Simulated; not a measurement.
# O5Sr2Te2, revPBE: a self-consistent calculation at fixed positions

Program: an electronic-structure code (development build), plane waves with its own PAW datasets. The cell is a crystal's, with a point defect. It was generated, and needn't be a real material.

## Input

Lengths are in Å, energies in eV and positions fractional. Keys for the starting density, mixing and convergence are left out.

```yaml
crystal:
  lattice:
    - [-0.005987, 5.555563, 0.02627]
    - [5.464638, -0.005987, -0.011912]
    - [2.73861, 2.754311, -4.22933]
  atoms:
    - { symbol: O, position: [0.193976, 0.280348, 0.009828] }
    - { symbol: O, position: [0.274995, 0.792733, 0.998553] }
    - { symbol: O, position: [0.686728, 0.209582, 0.991949] }
    - { symbol: O, position: [0.283576, 0.22252, 0.431703] }
    - { symbol: O, position: [0.740173, 0.718928, 0.562903] }
    - { symbol: Sr, position: [0.750633, 0.292915, 0.492381] }
    - { symbol: Sr, position: [0.244929, 0.752674, 0.49737] }
    - { symbol: Te, position: [0.99331, 0.991021, 0.016075] }
    - { symbol: Te, position: [0.489587, 0.5201, 0.018016] }
kpoints:
  mp_grid: { grid: [4, 4, 4], shift: [0.0, 0.0, 0.0] }
magnetization:
  spin_polarized: false
scf:
  occupations: { method: gaussian, width: 0.0403 }
  lower_state_search: "off"
hamiltonian:
  pseudopotentials: { kind: paw }
  xc: revpbe
basis:
  ecutwfc: 420
```

## Result

- Free energy: -23911.4774 eV per cell, -2656.8308 eV per atom (its zero depends on the PAW datasets)
- Energy extrapolated to zero smearing: -23911.4764 eV per cell
- Valence electrons: 82
- k-points at the start of the run: 36
- Spin: not polarised

Electrons near each atom are the smooth valence density's integral over a sphere (radii in Å: O 0.95, Sr 1.40, Te 1.40). The spheres may overlap, only waves up to 11 Å⁻¹ are summed, and the values aren't ionic charges.

| Atom | Electrons |
|---|---|
| O 1 | 5.80 |
| O 2 | 5.92 |
| O 3 | 5.77 |
| O 4 | 5.83 |
| O 5 | 5.75 |
| Sr 6 | 8.09 |
| Sr 7 | 8.10 |
| Te 8 | 14.71 |
| Te 9 | 15.19 |

Long-wave Fourier components of the smooth valence density, as its integral over the cell times exp(-iG·r), in electrons:

| h k l | d, Å | Re | Im |
|---|---|---|---|
| 1 0 0 | 4.666 | -2.24 | -5.35 |
| 1 0 1 | 4.625 | -4.49 | -5.32 |
| 0 1 1 | 4.601 | -0.54 | -3.70 |
| 0 1 0 | 4.583 | 0.09 | -2.76 |
| 0 0 1 | 4.236 | 16.7 | -3.12 |
| 1 -1 0 | 3.900 | 14.6 | -1.22 |
| 1 1 1 | 3.892 | 23.5 | 1.27 |
| 1 -1 -1 | 2.883 | 13.9 | 8.31 |
| 1 1 0 | 2.871 | 20.8 | -1.71 |
| 1 1 2 | 2.861 | 22.0 | -3.81 |
| 1 -1 1 | 2.855 | 13.3 | 3.94 |
| 2 0 1 | 2.778 | 23.9 | -5.10 |
| 0 2 1 | 2.732 | 20.4 | -0.30 |
| 1 0 -1 | 2.527 | 3.39 | -4.38 |

This state isn't known to be the ground state.
